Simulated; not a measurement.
# Ga2H2Ge2Ca2, r2SCAN: a self-consistent calculation at fixed positions

Program: an electronic-structure code (development build), plane waves with its own PAW datasets. The cell is a slab in vacuum. It was generated, and needn't be a real material.

## Input

Lengths are in Å, energies in eV and positions fractional. Keys for the starting density, mixing and convergence are left out.

```yaml
crystal:
  lattice:
    - [4.683595, 0.0, 0.0]
    - [-0.195598, 3.892663, 0.0]
    - [0.0, 0.0, 22.84066691]
  atoms:
    - { symbol: Ga, position: [0.592708, 0.965287, 0.40866848] }
    - { symbol: Ga, position: [0.561844, 0.375074, 0.57485966] }
    - { symbol: H, position: [0.954299, 0.898192, 0.41197704] }
    - { symbol: H, position: [0.973632, 0.434215, 0.57465261] }
    - { symbol: Ge, position: [0.398716, 0.395031, 0.37214325] }
    - { symbol: Ge, position: [0.416991, 0.939398, 0.51319516] }
    - { symbol: Ca, position: [0.994194, 0.417424, 0.4608996] }
    - { symbol: Ca, position: [0.985503, 0.994712, 0.62785675] }
kpoints:
  mp_grid: { grid: [4, 5, 1], shift: [0.5, 0.0, 0.0] }
magnetization:
  spin_polarized: false
scf:
  occupations: { method: fermi_dirac, width: 0.0286 }
  lower_state_search: "off"
hamiltonian:
  pseudopotentials: { kind: paw }
  xc: r2scan
efield:
  axis: 3
  dipole_correction: true
basis:
  ecutwfc: 500
```

## Result

- Free energy: -19860.6783 eV per cell, -2482.5848 eV per atom (its zero depends on the PAW datasets)
- Energy extrapolated to zero smearing: -19860.6692 eV per cell
- Valence electrons: 76
- k-points at the start of the run: 10
- Spin: not polarised

Electrons near each atom are the smooth valence density's integral over a sphere (radii in Å: Ga 1.40, H 0.66, Ge 1.40, Ca 1.40). The spheres may overlap, only waves up to 11 Å⁻¹ are summed, and the values aren't ionic charges.

| Atom | Electrons |
|---|---|
| Ga 1 | 12.55 |
| Ga 2 | 12.13 |
| H 3 | 0.68 |
| H 4 | 0.65 |
| Ge 5 | 13.08 |
| Ge 6 | 13.08 |
| Ca 7 | 8.53 |
| Ca 8 | 8.40 |

Long-wave Fourier components of the smooth valence density, as the integral over the cell of the density times exp(-iG·r), in electrons:

| h k l | d, Å | Re | Im |
|---|---|---|---|
| 0 0 1 | 22.841 | -64.0 | -5.43 |
| 0 0 2 | 11.420 | 34.6 | 7.75 |
| 0 0 3 | 7.614 | -3.18 | -5.47 |
| 0 0 4 | 5.710 | -16.3 | -0.22 |
| 1 0 0 | 4.678 | -22.5 | -1.35 |
| 1 0 1 | 4.583 | 16.1 | 10.3 |
| 1 0 -1 | 4.583 | 23.1 | -8.53 |
| 0 0 5 | 4.568 | 18.8 | 6.21 |
| 1 0 2 | 4.329 | -7.71 | -11.3 |
| 1 0 -2 | 4.329 | -16.2 | 10.9 |
| 1 0 3 | 3.986 | 1.31 | 3.67 |
| 1 0 -3 | 3.986 | 4.14 | -1.69 |
| 0 1 0 | 3.893 | 4.97 | -10.7 |
| 0 1 1 | 3.837 | -6.11 | 11.9 |

This state isn't known to be the ground state.
